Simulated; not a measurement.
# ScCl4, r2SCAN: a self-consistent calculation at fixed positions

Program: an electronic-structure code (development build), plane waves with its own PAW datasets. The system is an isolated atom, molecule or cluster in a periodic box.

## Input

Lengths are in Å, energies in eV and positions fractional. Keys for the starting density, mixing and convergence are left out.

```yaml
crystal:
  lattice:
    - [11.494907, 0.0, 0.0]
    - [0.0, 11.494907, 0.0]
    - [0.0, 0.0, 11.494907]
  atoms:
    - { symbol: Sc, position: [0.5, 0.5, 0.5] }
    - { symbol: Cl, position: [0.624979607, 0.624979607, 0.624979607] }
    - { symbol: Cl, position: [0.624979607, 0.375020393, 0.375020393] }
    - { symbol: Cl, position: [0.375020393, 0.624979607, 0.375020393] }
    - { symbol: Cl, position: [0.375020393, 0.375020393, 0.624979607] }
kpoints:
  mp_grid: { grid: [1, 1, 1], shift: [0.0, 0.0, 0.0] }
magnetization:
  spin_polarized: false
scf:
  occupations: { method: cold, width: 0.0239 }
  lower_state_search: "off"
hamiltonian:
  pseudopotentials: { kind: paw }
  xc: r2scan
basis:
  ecutwfc: 500
```

## Result

- Free energy: -6481.5573 eV per cell, -1296.3115 eV per atom (its zero depends on the PAW datasets)
- Energy extrapolated to zero smearing: -6481.5553 eV per cell
- Valence electrons: 39
- k-points at the start of the run: 1
- Spin: not polarised

Electrons near each atom are the smooth valence density's integral over a sphere (radii in Å: Sc 1.40, Cl 1.28). The spheres may overlap, only waves up to 11 Å⁻¹ are summed, and the values aren't ionic charges.

| Atom | Electrons |
|---|---|
| Sc 1 | 9.33 |
| Cl 2 | 6.10 |
| Cl 3 | 6.10 |
| Cl 4 | 6.10 |
| Cl 5 | 6.10 |

Long-wave Fourier components of the smooth valence density, as its integral over the cell times exp(-iG·r), in electrons:

| h k l | d, Å | Re | Im |
|---|---|---|---|
| 0 0 1 | 11.495 | -29.2 | 0.00 |
| 0 1 0 | 11.495 | -29.2 | 0.00 |
| 1 0 0 | 11.495 | -29.2 | 0.00 |
| 0 1 1 | 8.128 | 22.5 | 0.00 |
| 0 1 -1 | 8.128 | 22.5 | 0.00 |
| 1 0 1 | 8.128 | 22.5 | 0.00 |
| 1 0 -1 | 8.128 | 22.5 | 0.00 |
| 1 1 0 | 8.128 | 22.5 | 0.00 |
| 1 -1 0 | 8.128 | 22.5 | 0.00 |
| 1 1 1 | 6.637 | -17.8 | -8.65 |
| 1 1 -1 | 6.637 | -17.8 | 8.65 |
| 1 -1 1 | 6.637 | -17.8 | 8.65 |
| 1 -1 -1 | 6.637 | -17.8 | -8.65 |
| 0 0 2 | 5.747 | 8.86 | 0.00 |

This state isn't known to be the ground state.
